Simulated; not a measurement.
# Bi2Sr2Cu2, a composed functional: a self-consistent calculation at fixed positions

Program: an electronic-structure code (development build), plane waves with its own PAW datasets. The cell is a known structure type with other elements put in, at an estimated volume. It was generated, and needn't be a real material.

## Input

Lengths are in Å, energies in eV and positions fractional. Keys for the starting density, mixing and convergence are left out.

```yaml
crystal:
  lattice:
    - [2.391998, 4.143059, 0.0]
    - [-2.391998, 4.143059, 0.0]
    - [0.0, 0.0, 8.833925]
  atoms:
    - { symbol: Bi, position: [0.3333, 0.3334, 0.75] }
    - { symbol: Bi, position: [0.6666, 0.6667, 0.25] }
    - { symbol: Sr, position: [0.3333, 0.3334, 0.25] }
    - { symbol: Sr, position: [0.6666, 0.6667, 0.75] }
    - { symbol: Cu, position: [0.0, 0.0, 0.0], spin: 1.0 }
    - { symbol: Cu, position: [0.0, 0.0, 0.5], spin: 1.0 }
kpoints:
  mp_grid: { grid: [4, 4, 2], shift: [0, 0, 0] }
magnetization:
  spin_polarized: true
scf:
  occupations: { method: fermi_dirac, width: 0.0328 }
hamiltonian:
  pseudopotentials: { kind: paw }
  xc:
    exchange: pbe
    correlation: pbe
    exx: { coeff: 0.314, omega: 0.18 }
basis:
  ecutwfc: 420
```

## Result

- Free energy: -45141.9682 eV per cell, -7523.6614 eV per atom (its zero depends on the PAW datasets)
- Energy extrapolated to zero smearing: -45141.9627 eV per cell
- Valence electrons: 88
- k-points at the start of the run: 14
- Spin: collinear, with every site's spin moment under 0.01 μB

Electrons near each atom are the smooth valence density's integral over a sphere (radii in Å: Bi 1.40, Sr 1.40, Cu 1.40). The spheres may overlap, only waves up to 11 Å⁻¹ are summed, and the values aren't ionic charges.

| Atom | Electrons |
|---|---|
| Bi 1 | 13.08 |
| Bi 2 | 13.08 |
| Sr 3 | 8.25 |
| Sr 4 | 8.25 |
| Cu 5 | 18.03 |
| Cu 6 | 18.03 |

Long-wave Fourier components of the smooth valence density, as its integral over the cell times exp(-iG·r), in electrons:

| h k l | d, Å | Re | Im |
|---|---|---|---|
| 0 0 2 | 4.417 | -2.11 | 0.00 |
| 0 1 0 | 4.143 | 16.0 | 0.01 |
| 1 0 0 | 4.143 | 16.0 | -0.01 |
| 1 1 0 | 4.143 | 16.0 | 0.00 |
| 0 1 1 | 3.751 | 6.97 | 0.00 |
| 0 1 -1 | 3.751 | -6.97 | 0.00 |
| 1 0 1 | 3.751 | 6.97 | 0.00 |
| 1 0 -1 | 3.751 | -6.97 | 0.00 |
| 1 1 1 | 3.751 | -6.97 | 0.00 |
| 1 1 -1 | 3.751 | 6.97 | 0.00 |
| 0 1 2 | 3.022 | 42.0 | 0.00 |
| 0 1 -2 | 3.022 | 42.0 | 0.00 |
| 1 0 2 | 3.022 | 42.0 | 0.00 |
| 1 0 -2 | 3.022 | 42.0 | 0.00 |

This state isn't known to be the ground state.
